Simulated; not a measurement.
# Se4H3, PBE: a self-consistent calculation at fixed positions

Program: an electronic-structure code (development build), plane waves with its own PAW datasets. The cell is a known structure type with other elements put in, at an estimated volume, with no exact symmetry. It was generated, and needn't be a real material.

## Input

Lengths are in Å, energies in eV and positions fractional. Keys for the starting density, mixing and convergence are left out.

```yaml
crystal:
  lattice:
    - [-0.02822586, 3.52167273, -0.04464322]
    - [5.93491233, -0.04927785, 0.18636002]
    - [-2.99396905, 1.85668292, -5.63664951]
  atoms:
    - { symbol: Se, position: [0.821633, 0.506752, 0.287869] }
    - { symbol: Se, position: [0.155122, 0.497238, 0.754866] }
    - { symbol: H, position: [0.281768, 0.811664, 0.58011] }
    - { symbol: H, position: [0.71605, 0.19559, 0.468692] }
    - { symbol: Se, position: [0.560116, 0.949844, 0.194645] }
    - { symbol: Se, position: [0.570796, 0.054189, 0.783678] }
    - { symbol: H, position: [0.598872, 0.482347, 0.010797] }
kpoints:
  mp_grid: { grid: [5, 4, 3], shift: [0.0, 0.0, 0.0] }
magnetization:
  spin_polarized: false
scf:
  occupations: { method: tetrahedron }
hamiltonian:
  pseudopotentials: { kind: paw }
  xc: pbe
basis:
  ecutwfc: 420
```

## Result

- Free energy: -21917.7197 eV per cell, -3131.1028 eV per atom (its zero depends on the PAW datasets)
- Valence electrons: 67
- k-points at the start of the run: 31
- Spin: not polarised

Electrons near each atom are the smooth valence density's integral over a sphere (radii in Å: Se 1.40, H 0.66). The spheres may overlap, only waves up to 11 Å⁻¹ are summed, and the values aren't ionic charges.

| Atom | Electrons |
|---|---|
| Se 1 | 14.60 |
| Se 2 | 14.60 |
| H 3 | 0.48 |
| H 4 | 0.49 |
| Se 5 | 14.61 |
| Se 6 | 14.64 |
| H 7 | 0.47 |

Long-wave Fourier components of the smooth valence density, as its integral over the cell times exp(-iG·r), in electrons:

| h k l | d, Å | Re | Im |
|---|---|---|---|
| 0 0 1 | 5.517 | 4.11 | 1.08 |
| 0 1 -1 | 5.300 | -0.14 | 0.21 |
| 0 1 0 | 5.155 | -1.67 | -0.09 |
| 1 0 1 | 3.378 | 12.2 | 1.54 |
| 1 0 0 | 3.330 | -10.3 | 10.3 |
| 0 1 -2 | 3.174 | -1.18 | 8.54 |
| 0 1 1 | 3.080 | 14.0 | 0.36 |
| 1 -1 1 | 3.049 | -16.1 | 0.14 |
| 1 1 0 | 3.007 | -28.2 | 7.35 |
| 0 2 -1 | 2.967 | -7.15 | 0.92 |
| 0 0 2 | 2.758 | -35.1 | 2.63 |
| 1 -1 2 | 2.713 | 31.0 | -7.54 |
| 0 2 -2 | 2.650 | -39.0 | -1.63 |
| 1 1 1 | 2.645 | -26.8 | 5.06 |

This state isn't known to be the ground state.
